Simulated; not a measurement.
# Cs2Cu4Br6, a composed functional: a self-consistent calculation at fixed positions

Program: an electronic-structure code (development build), plane waves with its own PAW datasets. The cell is strained, with displaced atoms. It was generated, and needn't be a real material.

## Input

Lengths are in Å, energies in eV and positions fractional. Keys for the starting density, mixing and convergence are left out.

```yaml
crystal:
  lattice:
    - [4.862345, 6.076178, 0.006785]
    - [4.869546, -6.081935, 0.015101]
    - [-0.012889, 0.003915, -5.710225]
  atoms:
    - { symbol: Cs, position: [0.677593, 0.336239, 0.736801] }
    - { symbol: Cs, position: [0.347026, 0.675146, 0.246105] }
    - { symbol: Cu, position: [0.827244, 0.84968, 0.942842] }
    - { symbol: Cu, position: [0.139727, 0.161032, 0.515291] }
    - { symbol: Cu, position: [0.139306, 0.152412, 0.991058] }
    - { symbol: Cu, position: [0.899149, 0.844719, 0.468991] }
    - { symbol: Br, position: [0.088131, 0.848922, 0.753141] }
    - { symbol: Br, position: [0.869732, 0.090731, 0.285888] }
    - { symbol: Br, position: [0.604291, 0.796418, 0.736923] }
    - { symbol: Br, position: [0.421793, 0.202711, 0.267366] }
    - { symbol: Br, position: [0.801125, 0.629003, 0.228176] }
    - { symbol: Br, position: [0.151971, 0.436695, 0.764185] }
kpoints:
  mp_grid: { grid: [3, 3, 3], shift: [0.5, 0.0, 0.0] }
magnetization:
  spin_polarized: false
scf:
  occupations: { method: fermi_dirac }
  lower_state_search: "off"
hamiltonian:
  pseudopotentials: { kind: paw }
  xc: { exchange: b88, correlation: lyp }
basis:
  ecutwfc: 420
```

## Result

- Free energy: -54691.8238 eV per cell, -4557.6520 eV per atom (its zero depends on the PAW datasets)
- Energy extrapolated to zero smearing: -54691.8237 eV per cell
- Valence electrons: 136
- k-points at the start of the run: 14
- Spin: not polarised

Electrons near each atom are the smooth valence density's integral over a sphere (radii in Å: Cs 1.40, Cu 1.40, Br 1.40). The spheres may overlap, only waves up to 11 Å⁻¹ are summed, and the values aren't ionic charges.

| Atom | Electrons |
|---|---|
| Cs 1 | 6.69 |
| Cs 2 | 6.69 |
| Cu 3 | 19.07 |
| Cu 4 | 18.38 |
| Cu 5 | 18.24 |
| Cu 6 | 19.14 |
| Br 7 | 6.33 |
| Br 8 | 6.28 |
| Br 9 | 6.42 |
| Br 10 | 6.11 |
| Br 11 | 6.34 |
| Br 12 | 6.13 |

Long-wave Fourier components of the smooth valence density, as its integral over the cell times exp(-iG·r), in electrons:

| h k l | d, Å | Re | Im |
|---|---|---|---|
| 0 1 0 | 7.602 | 36.0 | 3.53 |
| 1 0 0 | 7.593 | 43.2 | 2.42 |
| 1 -1 0 | 6.079 | 68.4 | 0.87 |
| 0 0 1 | 5.710 | -2.05 | 5.58 |
| 1 1 0 | 4.866 | -13.9 | 2.62 |
| 0 1 -1 | 4.575 | -0.13 | 0.71 |
| 1 0 -1 | 4.570 | -3.86 | -1.95 |
| 1 0 1 | 4.558 | -6.45 | 8.07 |
| 0 1 1 | 4.556 | -2.01 | 1.61 |
| 1 -1 1 | 4.165 | -1.86 | 8.15 |
| 1 -1 -1 | 4.159 | 2.13 | 4.02 |
| 0 2 0 | 3.801 | -31.6 | -0.09 |
| 2 0 0 | 3.797 | -13.9 | -3.81 |
| 1 -2 0 | 3.743 | 36.9 | -1.13 |

This state isn't known to be the ground state.
